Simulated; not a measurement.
# K4I4Mg, r2SCAN: a self-consistent calculation at fixed positions

Program: an electronic-structure code (development build), plane waves with its own PAW datasets. The cell is a crystal's, with a point defect. It was generated, and needn't be a real material.

## Input

Lengths are in Å, energies in eV and positions fractional. Keys for the starting density, mixing and convergence are left out.

```yaml
crystal:
  lattice:
    - [9.503182, -0.063978, -0.076758]
    - [-0.036392, 5.348112, 0.015241]
    - [-0.052988, 0.018497, 6.494192]
  atoms:
    - { symbol: K, position: [0.805784, 0.251469, 0.030765] }
    - { symbol: K, position: [0.709199, 0.250259, 0.539686] }
    - { symbol: K, position: [0.308355, 0.745526, 0.471968] }
    - { symbol: K, position: [0.20802, 0.777549, 0.963935] }
    - { symbol: I, position: [0.077342, 0.265974, 0.265739] }
    - { symbol: I, position: [0.420032, 0.266467, 0.7726] }
    - { symbol: I, position: [0.562622, 0.746224, 0.261641] }
    - { symbol: I, position: [0.883123, 0.744977, 0.738433] }
    - { symbol: Mg, position: [0.578092, 0.802321, 0.845127] }
kpoints:
  mp_grid: { grid: [2, 4, 3], shift: [0.5, 0.5, 0.0] }
magnetization:
  spin_polarized: false
scf:
  occupations: { method: fermi_dirac }
  lower_state_search: "off"
hamiltonian:
  pseudopotentials: { kind: paw }
  xc: r2scan
total_charge: -1
basis:
  ecutwfc: 500
```

## Result

- Free energy: -38208.3818 eV per cell, -4245.3758 eV per atom (its zero depends on the PAW datasets)
- Energy extrapolated to zero smearing: -38208.3194 eV per cell
- Valence electrons: 115
- k-points at the start of the run: 12
- Spin: not polarised

Electrons near each atom are the smooth valence density's integral over a sphere (radii in Å: K 1.40, I 1.40, Mg 1.40). The spheres may overlap, only waves up to 11 Å⁻¹ are summed, and the values aren't ionic charges.

| Atom | Electrons |
|---|---|
| K 1 | 7.92 |
| K 2 | 7.92 |
| K 3 | 7.95 |
| K 4 | 7.87 |
| I 5 | 15.19 |
| I 6 | 15.18 |
| I 7 | 15.24 |
| I 8 | 15.19 |
| Mg 9 | 9.06 |

Long-wave Fourier components of the smooth valence density, as its integral over the cell times exp(-iG·r), in electrons:

| h k l | d, Å | Re | Im |
|---|---|---|---|
| 1 0 0 | 9.502 | -11.3 | 6.22 |
| 0 0 1 | 6.494 | 3.49 | 8.43 |
| 1 0 -1 | 5.402 | 8.78 | 8.41 |
| 0 1 0 | 5.348 | 0.09 | 8.29 |
| 1 0 1 | 5.321 | -5.96 | -7.11 |
| 2 0 0 | 4.751 | 8.80 | -0.77 |
| 1 -1 0 | 4.687 | 3.20 | 12.2 |
| 1 1 0 | 4.634 | -7.35 | -9.68 |
| 0 1 1 | 4.139 | -3.80 | 3.93 |
| 0 1 -1 | 4.117 | 9.11 | -0.77 |
| 2 0 -1 | 3.864 | 34.5 | 3.26 |
| 1 -1 -1 | 3.824 | -36.1 | -5.22 |
| 2 0 1 | 3.805 | -30.5 | -6.56 |
| 1 -1 1 | 3.778 | 36.8 | 5.93 |

This state isn't known to be the ground state.
